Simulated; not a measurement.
# B2Tl2Er, PBE: a self-consistent calculation at fixed positions

Program: an electronic-structure code (development build), plane waves with its own PAW datasets. The cell is disordered. It was generated, and needn't be a real material.

## Input

Lengths are in Å, energies in eV and positions fractional. Keys for the starting density, mixing and convergence are left out.

```yaml
crystal:
  lattice:
    - [4.581091, 0.517397, -0.279671]
    - [-0.508261, 3.969953, -1.052753]
    - [-0.278433, 0.37926, 5.499569]
  atoms:
    - { symbol: B, position: [0.795794, 0.402492, 0.472959] }
    - { symbol: B, position: [0.297722, 0.366872, 0.306514] }
    - { symbol: Tl, position: [0.247306, 0.457223, 0.757188] }
    - { symbol: Tl, position: [0.630944, 0.943411, 0.65838] }
    - { symbol: Er, position: [0.916602, 0.833888, 0.169576] }
kpoints:
  mp_grid: { grid: [4, 5, 4], shift: [0.5, 0.0, 0.0] }
magnetization:
  spin_polarized: false
scf:
  occupations: { method: fermi_dirac }
  lower_state_search: "off"
hamiltonian:
  pseudopotentials: { kind: paw }
  xc: pbe
basis:
  ecutwfc: 420
```

## Result

- Free energy: -35281.5422 eV per cell, -7056.3084 eV per atom (its zero depends on the PAW datasets)
- Energy extrapolated to zero smearing: -35281.2551 eV per cell
- Valence electrons: 54
- k-points at the start of the run: 40
- Spin: not polarised

Electrons near each atom are the smooth valence density's integral over a sphere (radii in Å: B 1.15, Tl 1.40, Er 1.40). The spheres may overlap, only waves up to 11 Å⁻¹ are summed, and the values aren't ionic charges.

| Atom | Electrons |
|---|---|
| B 1 | 2.46 |
| B 2 | 2.27 |
| Tl 3 | 11.45 |
| Tl 4 | 11.50 |
| Er 5 | 19.99 |

Long-wave Fourier components of the smooth valence density, as its integral over the cell times exp(-iG·r), in electrons:

| h k l | d, Å | Re | Im |
|---|---|---|---|
| 0 0 1 | 5.399 | 0.78 | 0.03 |
| 1 0 0 | 4.593 | 9.08 | 6.36 |
| 0 1 0 | 4.069 | 5.45 | 12.9 |
| 1 0 -1 | 3.694 | 0.52 | 15.7 |
| 0 1 -1 | 3.578 | -9.40 | 13.6 |
| 1 0 1 | 3.331 | 17.6 | -16.4 |
| 1 -1 0 | 3.074 | 11.9 | 5.82 |
| 1 1 0 | 3.019 | -8.41 | 24.3 |
| 0 1 1 | 2.998 | 10.8 | -0.83 |
| 1 1 -1 | 2.899 | -1.36 | 12.8 |
| 1 -1 1 | 2.752 | -8.89 | -17.3 |
| 0 0 2 | 2.699 | -15.6 | -15.3 |
| 1 -1 -1 | 2.596 | 22.8 | 5.74 |
| 0 1 -2 | 2.466 | -12.1 | 5.93 |

This state isn't known to be the ground state.
